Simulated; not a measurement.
# Tl4O2, LDA: a self-consistent calculation at fixed positions

Program: an electronic-structure code (development build), plane waves with its own PAW datasets. The cell matches entry 1528007 of the Crystallography Open Database, at 1.044 times its volume per atom.

## Input

Lengths are in Å, energies in eV and positions fractional. Keys for the starting density, mixing and convergence are left out.

```yaml
crystal:
  lattice:
    - [1.78361684, 1.02976986, 12.79712613]
    - [-1.78361684, 1.02976986, 12.79712613]
    - [0.0, -2.05953972, 12.79712613]
  atoms:
    - { symbol: Tl, position: [0.29, 0.29, 0.29] }
    - { symbol: Tl, position: [0.71, 0.71, 0.71] }
    - { symbol: Tl, position: [0.123, 0.123, 0.123] }
    - { symbol: Tl, position: [0.877, 0.877, 0.877] }
    - { symbol: O, position: [0.417, 0.417, 0.417] }
    - { symbol: O, position: [0.583, 0.583, 0.583] }
kpoints:
  mp_grid: { grid: [6, 6, 6], shift: [0.0, 0.0, 0.0] }
magnetization:
  spin_polarized: false
scf:
  occupations: { method: fermi_dirac }
  lower_state_search: "off"
hamiltonian:
  pseudopotentials: { kind: paw }
  xc: lda
basis:
  ecutwfc: 420
```

## Result

- Free energy: -45694.8680 eV per cell, -7615.8113 eV per atom (its zero depends on the PAW datasets)
- Energy extrapolated to zero smearing: -45694.8640 eV per cell
- Valence electrons: 64
- k-points at the start of the run: 32
- Spin: not polarised

Electrons near each atom are the smooth valence density's integral over a sphere (radii in Å: Tl 1.40, O 0.95). The spheres may overlap, only waves up to 11 Å⁻¹ are summed, and the values aren't ionic charges.

| Atom | Electrons |
|---|---|
| Tl 1 | 11.19 |
| Tl 2 | 11.19 |
| Tl 3 | 11.19 |
| Tl 4 | 11.19 |
| O 5 | 5.47 |
| O 6 | 5.47 |

Long-wave Fourier components of the smooth valence density, as its integral over the cell times exp(-iG·r), in electrons:

| h k l | d, Å | Re | Im |
|---|---|---|---|
| 1 1 1 | 12.797 | 0.04 | 0.00 |
| 2 2 2 | 6.399 | -14.4 | 0.00 |
| 3 3 3 | 4.266 | 0.42 | 0.00 |
| 4 4 4 | 3.199 | -19.8 | 0.00 |
| 0 0 1 | 3.079 | -1.30 | 0.00 |
| 0 1 0 | 3.079 | -1.30 | 0.00 |
| 1 0 0 | 3.079 | -1.30 | 0.00 |
| 1 1 0 | 3.050 | -7.45 | 0.00 |
| 0 1 1 | 3.050 | -7.45 | 0.00 |
| 1 0 1 | 3.050 | -7.45 | 0.00 |
| 1 1 2 | 2.941 | -10.7 | 0.00 |
| 1 2 1 | 2.941 | -10.7 | 0.00 |
| 2 1 1 | 2.941 | -10.7 | 0.00 |
| 2 2 1 | 2.866 | -14.9 | 0.00 |

This state isn't known to be the ground state.
